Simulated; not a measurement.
# B2Lu, r2SCAN: a self-consistent calculation at fixed positions

Program: an electronic-structure code (development build), plane waves with its own PAW datasets. The cell is a known structure type with other elements put in, at an estimated volume. It was generated, and needn't be a real material.

## Input

Lengths are in Å, energies in eV and positions fractional. Keys for the starting density, mixing and convergence are left out.

```yaml
crystal:
  lattice:
    - [3.314478, 0.0, 0.0]
    - [-1.657239, 2.870427, 0.0]
    - [0.0, 0.0, 3.580346]
  atoms:
    - { symbol: B, position: [0.3333, 0.6667, 0.5] }
    - { symbol: B, position: [0.6666, 0.3333, 0.5] }
    - { symbol: Lu, position: [0.0, 0.0, 0.0] }
kpoints:
  mp_grid: { grid: [6, 6, 5], shift: [0.0, 0.0, 0.0] }
magnetization:
  spin_polarized: false
scf:
  occupations: { method: cold, width: 0.2621 }
  lower_state_search: "off"
hamiltonian:
  pseudopotentials: { kind: paw }
  xc: r2scan
basis:
  ecutwfc: 500
```

## Result

- Free energy: -15059.0311 eV per cell, -5019.6770 eV per atom (its zero depends on the PAW datasets)
- Energy extrapolated to zero smearing: -15059.0279 eV per cell
- Valence electrons: 31
- k-points at the start of the run: 39
- Spin: not polarised

Electrons near each atom are the smooth valence density's integral over a sphere (radii in Å: B 1.15, Lu 1.40). The spheres may overlap, only waves up to 11 Å⁻¹ are summed, and the values aren't ionic charges.

| Atom | Electrons |
|---|---|
| B 1 | 2.99 |
| B 2 | 2.99 |
| Lu 3 | 23.19 |

Long-wave Fourier components of the smooth valence density, as its integral over the cell times exp(-iG·r), in electrons:

| h k l | d, Å | Re | Im |
|---|---|---|---|
| 0 0 1 | 3.580 | 15.4 | 0.00 |
| 0 1 0 | 2.870 | 15.4 | 0.00 |
| 1 0 0 | 2.870 | 15.4 | 0.00 |
| 1 -1 0 | 2.870 | 15.4 | 0.00 |
| 0 1 1 | 2.240 | 14.7 | 0.00 |
| 0 1 -1 | 2.240 | 14.7 | 0.00 |
| 1 0 1 | 2.240 | 14.7 | 0.00 |
| 1 0 -1 | 2.240 | 14.7 | 0.00 |
| 1 -1 1 | 2.240 | 14.7 | 0.00 |
| 1 -1 -1 | 2.240 | 14.7 | 0.00 |
| 0 0 2 | 1.790 | 11.5 | 0.00 |
| 1 1 0 | 1.657 | 10.2 | 0.00 |
| 1 -2 0 | 1.657 | 10.2 | 0.00 |
| 2 -1 0 | 1.657 | 10.2 | 0.00 |

This state isn't known to be the ground state.
